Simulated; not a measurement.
# PtCoF6, r2SCAN: a self-consistent calculation at fixed positions

Program: an electronic-structure code (development build), plane waves with its own PAW datasets. The cell is strained, with displaced atoms. It was generated, and needn't be a real material.

## Input

Lengths are in Å, energies in eV and positions fractional. Keys for the starting density, mixing and convergence are left out.

```yaml
crystal:
  lattice:
    - [4.878274, -0.026065, 0.128072]
    - [-2.461711, 4.163867, -0.130777]
    - [0.13296, -2.838171, 4.613749]
  atoms:
    - { symbol: Pt, position: [0.99353, 0.984159, 0.990344] }
    - { symbol: Co, position: [0.50201, 0.004616, 0.506692] }
    - { symbol: F, position: [0.234401, 0.891484, 0.754819] }
    - { symbol: F, position: [0.865844, 0.110117, 0.749128] }
    - { symbol: F, position: [0.620741, 0.488226, 0.742889] }
    - { symbol: F, position: [0.769635, 0.128396, 0.237826] }
    - { symbol: F, position: [0.119053, 0.888593, 0.2663] }
    - { symbol: F, position: [0.366742, 0.511505, 0.248187] }
kpoints:
  mp_grid: { grid: [5, 5, 4], shift: [0.5, 0.0, 0.5] }
magnetization:
  spin_polarized: true
scf:
  occupations: { method: methfessel_paxton, width: 0.0391 }
hamiltonian:
  pseudopotentials: { kind: paw }
  xc: r2scan
basis:
  ecutwfc: 500
```

## Result

- Free energy: -22522.3544 eV per cell, -2815.2943 eV per atom (its zero depends on the PAW datasets)
- Energy extrapolated to zero smearing: -22522.3544 eV per cell
- Valence electrons: 77
- k-points at the start of the run: 50
- Spin: collinear
- Total spin moment of the cell: about 3.0 μB

Electrons near each atom are the smooth valence density's integral over a sphere (radii in Å: Pt 1.40, Co 1.39, F 0.96). The spheres may overlap, only waves up to 11 Å⁻¹ are summed, and the values aren't ionic charges. The spin moments are the program's own, from other spheres that don't overlap.

| Atom | Electrons | Spin moment, μB |
|---|---|---|
| Pt 1 | 18.40 | 0.03 |
| Co 2 | 17.42 | 2.45 |
| F 3 | 6.96 | 0.04 |
| F 4 | 6.79 | 0.03 |
| F 5 | 6.87 | 0.05 |
| F 6 | 6.89 | 0.04 |
| F 7 | 6.76 | 0.03 |
| F 8 | 6.82 | 0.05 |

Long-wave Fourier components of the smooth valence density, as the integral over the cell of the density times exp(-iG·r), in electrons:

| h k l | d, Å | Re | Im |
|---|---|---|---|
| 0 0 1 | 4.563 | -0.79 | 1.43 |
| 1 0 0 | 4.034 | 0.53 | 0.75 |
| 0 1 -1 | 4.006 | -1.21 | -0.85 |
| 1 -1 0 | 3.965 | 0.64 | -0.99 |
| 1 -1 1 | 3.693 | 32.0 | 0.99 |
| 1 0 -1 | 3.526 | 30.0 | 1.43 |
| 0 1 0 | 3.500 | 31.0 | 0.30 |
| 1 0 1 | 2.687 | 16.6 | -0.04 |
| 0 1 -2 | 2.681 | 17.7 | -0.11 |
| 1 -1 -1 | 2.582 | 14.3 | 0.17 |
| 2 -1 0 | 2.437 | 5.99 | -0.91 |
| 1 -2 1 | 2.416 | 5.72 | -1.06 |
| 1 1 -1 | 2.396 | 7.58 | 1.21 |
| 1 -1 2 | 2.363 | -2.26 | 1.28 |

This state isn't known to be the ground state.
